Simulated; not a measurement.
# Dy2As4Hg2, r2SCAN: a self-consistent calculation at fixed positions

Program: an electronic-structure code (development build), plane waves with its own PAW datasets. The cell is a known structure type with other elements put in, at an estimated volume. It was generated, and needn't be a real material.

## Input

Lengths are in Å, energies in eV and positions fractional. Keys for the starting density, mixing and convergence are left out.

```yaml
crystal:
  lattice:
    - [4.144095, 0.0, 0.0]
    - [0.0, 4.144095, 0.0]
    - [0.0, 0.0, 10.531843]
  atoms:
    - { symbol: Dy, position: [0.25, 0.25, 0.23757] }
    - { symbol: Dy, position: [0.75, 0.75, 0.76243] }
    - { symbol: As, position: [0.75, 0.25, 0.0] }
    - { symbol: As, position: [0.25, 0.75, 0.0] }
    - { symbol: As, position: [0.75, 0.75, 0.33914] }
    - { symbol: As, position: [0.25, 0.25, 0.66086] }
    - { symbol: Hg, position: [0.75, 0.25, 0.5] }
    - { symbol: Hg, position: [0.25, 0.75, 0.5] }
kpoints:
  mp_grid: { grid: [4, 4, 2], shift: [0.5, 0.5, 0.5] }
magnetization:
  spin_polarized: false
scf:
  occupations: { method: gaussian, width: 0.2295 }
  lower_state_search: standard
hamiltonian:
  pseudopotentials: { kind: paw }
  xc: r2scan
basis:
  ecutwfc: 500
```

## Result

- Free energy: -68344.7513 eV per cell, -8543.0939 eV per atom (its zero depends on the PAW datasets)
- Energy extrapolated to zero smearing: -68344.4335 eV per cell
- Valence electrons: 140
- k-points at the start of the run: 16 (the crystal's symmetry wasn't imposed)
- Spin: not polarised

Electrons near each atom are the smooth valence density's integral over a sphere (radii in Å: Dy 1.40, As 1.40, Hg 1.40). The spheres may overlap, only waves up to 11 Å⁻¹ are summed, and the values aren't ionic charges.

| Atom | Electrons |
|---|---|
| Dy 1 | 17.80 |
| Dy 2 | 17.80 |
| As 3 | 13.85 |
| As 4 | 13.85 |
| As 5 | 14.24 |
| As 6 | 14.24 |
| Hg 7 | 18.86 |
| Hg 8 | 18.86 |

Long-wave Fourier components of the smooth valence density, as its integral over the cell times exp(-iG·r), in electrons:

| h k l | d, Å | Re | Im |
|---|---|---|---|
| 0 0 1 | 10.532 | -21.6 | 0.00 |
| 0 0 2 | 5.266 | 15.5 | 0.00 |
| 0 1 1 | 3.856 | -9.57 | 0.00 |
| 0 1 -1 | 3.856 | 9.57 | 0.00 |
| 1 0 1 | 3.856 | -9.56 | 0.00 |
| 1 0 -1 | 3.856 | 9.56 | 0.00 |
| 0 0 3 | 3.511 | 9.43 | 0.00 |
| 0 1 2 | 3.257 | -23.2 | 0.00 |
| 0 1 -2 | 3.257 | 23.2 | 0.00 |
| 1 0 2 | 3.257 | -23.3 | 0.00 |
| 1 0 -2 | 3.257 | 23.3 | 0.00 |
| 1 1 0 | 2.930 | -0.31 | 0.00 |
| 1 -1 0 | 2.930 | 0.31 | 0.00 |
| 1 1 1 | 2.823 | 3.94 | 0.00 |

This state isn't known to be the ground state.
